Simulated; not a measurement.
# RuPd3La, r2SCAN: a self-consistent calculation at fixed positions

Program: an electronic-structure code (development build), plane waves with its own PAW datasets. The cell is a known structure type with other elements put in, at an estimated volume. It was generated, and needn't be a real material.

## Input

Lengths are in Å, energies in eV and positions fractional. Keys for the starting density, mixing and convergence are left out.

```yaml
crystal:
  lattice:
    - [4.371657, 0.0, 0.0]
    - [0.0, 4.371657, 0.0]
    - [0.0, 0.0, 4.371657]
  atoms:
    - { symbol: Ru, position: [0.5, 0.5, 0.5] }
    - { symbol: Pd, position: [0.0, 0.5, 0.5] }
    - { symbol: Pd, position: [0.5, 0.0, 0.5] }
    - { symbol: Pd, position: [0.5, 0.5, 0.0] }
    - { symbol: La, position: [0.0, 0.0, 0.0] }
kpoints:
  mp_grid: { grid: [4, 4, 4], shift: [0.5, 0.5, 0.5] }
magnetization:
  spin_polarized: false
scf:
  occupations: { method: methfessel_paxton, width: 0.1508 }
  lower_state_search: "off"
hamiltonian:
  pseudopotentials: { kind: paw }
  xc: r2scan
basis:
  ecutwfc: 500
```

## Result

- Free energy: -33107.1360 eV per cell, -6621.4272 eV per atom (its zero depends on the PAW datasets)
- Energy extrapolated to zero smearing: -33107.1350 eV per cell
- Valence electrons: 81
- k-points at the start of the run: 4
- Spin: not polarised

Electrons near each atom are the smooth valence density's integral over a sphere (radii in Å: Ru 1.40, Pd 1.40, La 1.40). The spheres may overlap, only waves up to 11 Å⁻¹ are summed, and the values aren't ionic charges.

| Atom | Electrons |
|---|---|
| Ru 1 | 16.91 |
| Pd 2 | 18.06 |
| Pd 3 | 18.06 |
| Pd 4 | 18.06 |
| La 5 | 8.27 |

Long-wave Fourier components of the smooth valence density, as its integral over the cell times exp(-iG·r), in electrons:

| h k l | d, Å | Re | Im |
|---|---|---|---|
| 0 0 1 | 4.372 | -20.5 | 0.00 |
| 0 1 0 | 4.372 | -20.5 | 0.00 |
| 1 0 0 | 4.372 | -20.5 | 0.00 |
| 0 1 1 | 3.091 | 2.14 | 0.00 |
| 0 1 -1 | 3.091 | 2.14 | 0.00 |
| 1 0 1 | 3.091 | 2.14 | 0.00 |
| 1 0 -1 | 3.091 | 2.14 | 0.00 |
| 1 1 0 | 3.091 | 2.14 | 0.00 |
| 1 -1 0 | 3.091 | 2.14 | 0.00 |
| 1 1 1 | 2.524 | 24.6 | 0.00 |
| 1 1 -1 | 2.524 | 24.6 | 0.00 |
| 1 -1 1 | 2.524 | 24.6 | 0.00 |
| 1 -1 -1 | 2.524 | 24.6 | 0.00 |
| 0 0 2 | 2.186 | 33.7 | 0.00 |

This state isn't known to be the ground state.
